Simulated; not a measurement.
# MnBr2, PBE: a self-consistent calculation at fixed positions

Program: an electronic-structure code (development build), plane waves with its own PAW datasets. The cell is strained, with displaced atoms. It was generated, and needn't be a real material.

## Input

Lengths are in Å, energies in eV and positions fractional. Keys for the starting density, mixing and convergence are left out.

```yaml
crystal:
  lattice:
    - [3.937198, 0.035656, -0.072896]
    - [-1.937719, 3.288868, 0.078013]
    - [-0.118122, 0.077772, 6.356351]
  atoms:
    - { symbol: Mn, position: [0.986621, 0.048279, 0.984019] }
    - { symbol: Br, position: [0.345028, 0.697984, 0.243315] }
    - { symbol: Br, position: [0.694886, 0.349451, 0.75312] }
kpoints:
  mp_grid: { grid: [5, 5, 3], shift: [0.0, 0.0, 0.5] }
magnetization:
  spin_polarized: false
scf:
  occupations: { method: fermi_dirac }
  lower_state_search: "off"
hamiltonian:
  pseudopotentials: { kind: paw }
  xc: pbe
basis:
  ecutwfc: 420
```

## Result

- Free energy: -9464.7881 eV per cell, -3154.9294 eV per atom (its zero depends on the PAW datasets)
- Energy extrapolated to zero smearing: -9464.6696 eV per cell
- Valence electrons: 29
- k-points at the start of the run: 38
- Spin: not polarised

Electrons near each atom are the smooth valence density's integral over a sphere (radii in Å: Mn 1.40, Br 1.40). The spheres may overlap, only waves up to 11 Å⁻¹ are summed, and the values aren't ionic charges.

| Atom | Electrons |
|---|---|
| Mn 1 | 14.00 |
| Br 2 | 6.00 |
| Br 3 | 6.05 |

Long-wave Fourier components of the smooth valence density, as its integral over the cell times exp(-iG·r), in electrons:

| h k l | d, Å | Re | Im |
|---|---|---|---|
| 0 0 1 | 6.351 | 13.8 | 1.34 |
| 1 0 0 | 3.410 | 7.93 | 1.34 |
| 1 -1 0 | 3.353 | 6.20 | 4.09 |
| 0 1 0 | 3.305 | 7.42 | -2.82 |
| 0 0 2 | 3.176 | 4.26 | 2.03 |
| 1 0 -1 | 3.029 | 15.4 | -0.85 |
| 1 -1 -1 | 3.022 | 5.20 | 2.93 |
| 1 0 1 | 2.980 | 5.10 | 2.52 |
| 0 1 1 | 2.963 | 14.8 | -2.72 |
| 1 -1 1 | 2.912 | 13.1 | 4.94 |
| 0 1 -1 | 2.902 | 4.59 | -3.26 |
| 1 -1 -2 | 2.359 | 10.3 | 1.65 |
| 1 0 -2 | 2.347 | 10.2 | -1.25 |
| 0 1 2 | 2.320 | 10.1 | -1.07 |

This state isn't known to be the ground state.
